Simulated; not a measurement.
# VBe15O16, r2SCAN: a self-consistent calculation at fixed positions

Program: an electronic-structure code (development build), plane waves with its own PAW datasets. The cell is a crystal's, with a point defect. It was generated, and needn't be a real material.

## Input

Lengths are in Å, energies in eV and positions fractional. Keys for the starting density, mixing and convergence are left out.

```yaml
crystal:
  lattice:
    - [5.40170912, 0.0, 0.0]
    - [-2.70085456, 4.67801732, 0.0]
    - [0.0, 0.0, 8.72376023]
  atoms:
    - { symbol: V, position: [0.166666667, 0.833333333, 0.0], spin: 1.0 }
    - { symbol: Be, position: [0.166666667, 0.833333333, 0.5] }
    - { symbol: Be, position: [0.166666667, 0.333333333, 0.0] }
    - { symbol: Be, position: [0.166666667, 0.333333333, 0.5] }
    - { symbol: Be, position: [0.666666667, 0.833333333, 0.0] }
    - { symbol: Be, position: [0.666666667, 0.833333333, 0.5] }
    - { symbol: Be, position: [0.666666667, 0.333333333, 0.0] }
    - { symbol: Be, position: [0.666666667, 0.333333333, 0.5] }
    - { symbol: Be, position: [0.333333333, 0.666666667, 0.25] }
    - { symbol: Be, position: [0.333333333, 0.666666667, 0.75] }
    - { symbol: Be, position: [0.333333333, 0.166666667, 0.25] }
    - { symbol: Be, position: [0.333333333, 0.166666667, 0.75] }
    - { symbol: Be, position: [0.833333333, 0.666666667, 0.25] }
    - { symbol: Be, position: [0.833333333, 0.666666667, 0.75] }
    - { symbol: Be, position: [0.833333333, 0.166666667, 0.25] }
    - { symbol: Be, position: [0.833333333, 0.166666667, 0.75] }
    - { symbol: O, position: [0.166666667, 0.833333333, 0.1895] }
    - { symbol: O, position: [0.166666667, 0.833333333, 0.6895] }
    - { symbol: O, position: [0.166666667, 0.333333333, 0.1895] }
    - { symbol: O, position: [0.166666667, 0.333333333, 0.6895] }
    - { symbol: O, position: [0.666666667, 0.833333333, 0.1895] }
    - { symbol: O, position: [0.666666667, 0.833333333, 0.6895] }
    - { symbol: O, position: [0.666666667, 0.333333333, 0.1895] }
    - { symbol: O, position: [0.666666667, 0.333333333, 0.6895] }
    - { symbol: O, position: [0.333333333, 0.666666667, 0.4395] }
    - { symbol: O, position: [0.333333333, 0.666666667, 0.9395] }
    - { symbol: O, position: [0.333333333, 0.166666667, 0.4395] }
    - { symbol: O, position: [0.333333333, 0.166666667, 0.9395] }
    - { symbol: O, position: [0.833333333, 0.666666667, 0.4395] }
    - { symbol: O, position: [0.833333333, 0.666666667, 0.9395] }
    - { symbol: O, position: [0.833333333, 0.166666667, 0.4395] }
    - { symbol: O, position: [0.833333333, 0.166666667, 0.9395] }
kpoints:
  mp_grid: { grid: [4, 4, 2], shift: [0.0, 0.0, 0.5] }
magnetization:
  spin_polarized: true
scf:
  occupations: { method: fermi_dirac, width: 0.0962 }
hamiltonian:
  pseudopotentials: { kind: paw }
  xc: r2scan
basis:
  ecutwfc: 500
total_charge: 2
```

## Result

- Free energy: -13480.4904 eV per cell, -421.2653 eV per atom (its zero depends on the PAW datasets)
- Energy extrapolated to zero smearing: -13480.4669 eV per cell
- Valence electrons: 137
- k-points at the start of the run: 16 (the crystal's symmetry wasn't imposed)
- Spin: collinear
- Total spin moment of the cell: about 1.0 μB

Electrons near each atom are the smooth valence density's integral over a sphere (radii in Å: V 1.40, Be 1.31, O 0.95). The spheres may overlap, only waves up to 11 Å⁻¹ are summed, and the values aren't ionic charges. The spin moments are the program's own, from other spheres that don't overlap.

| Atom | Electrons | Spin moment, μB |
|---|---|---|
| V 1 | 15.95 | 0.65 |
| Be 2 | 4.36 | 0.00 |
| Be 3 | 4.38 | 0.01 |
| Be 4 | 4.36 | 0.00 |
| Be 5 | 4.36 | 0.00 |
| Be 6 | 4.36 | 0.00 |
| Be 7 | 4.38 | 0.01 |
| Be 8 | 4.36 | 0.00 |
| Be 9 | 4.36 | 0.00 |
| Be 10 | 4.39 | 0.00 |
| Be 11 | 4.36 | 0.00 |
| Be 12 | 4.38 | 0.00 |
| Be 13 | 4.36 | 0.00 |
| Be 14 | 4.39 | 0.00 |
| Be 15 | 4.37 | 0.00 |
| Be 16 | 4.40 | 0.00 |
| O 17 | 6.05 | 0.01 |
| O 18 | 5.94 | 0.00 |
| O 19 | 5.95 | 0.00 |
| O 20 | 5.94 | 0.00 |
| O 21 | 5.95 | 0.00 |
| O 22 | 5.95 | 0.00 |
| O 23 | 5.95 | 0.00 |
| O 24 | 5.94 | 0.00 |
| O 25 | 5.95 | 0.00 |
| O 26 | 6.07 | 0.01 |
| O 27 | 5.95 | 0.00 |
| O 28 | 6.07 | 0.01 |
| O 29 | 5.95 | 0.00 |
| O 30 | 6.07 | 0.01 |
| O 31 | 5.95 | 0.00 |
| O 32 | 5.95 | 0.00 |

Long-wave Fourier components of the smooth valence density, as its integral over the cell times exp(-iG·r), in electrons:

| h k l | d, Å | Re | Im |
|---|---|---|---|
| 0 0 1 | 8.724 | 9.94 | -0.01 |
| 1 0 0 | 4.678 | 4.62 | -7.78 |
| 1 -1 0 | 4.678 | -4.62 | -7.78 |
| 0 1 0 | 4.678 | 4.62 | 7.80 |
| 0 0 2 | 4.362 | 8.90 | -0.12 |
| 1 0 1 | 4.123 | 4.54 | -7.53 |
| 1 0 -1 | 4.123 | 4.42 | -7.67 |
| 1 -1 1 | 4.123 | -4.42 | -7.67 |
| 1 -1 -1 | 4.123 | -4.54 | -7.53 |
| 0 1 1 | 4.123 | 4.43 | 7.69 |
| 0 1 -1 | 4.123 | 4.54 | 7.51 |
| 1 0 2 | 3.190 | 4.13 | -6.86 |
| 1 0 -2 | 3.190 | 4.06 | -7.03 |
| 1 -1 2 | 3.190 | -4.06 | -7.03 |

This state isn't known to be the ground state.
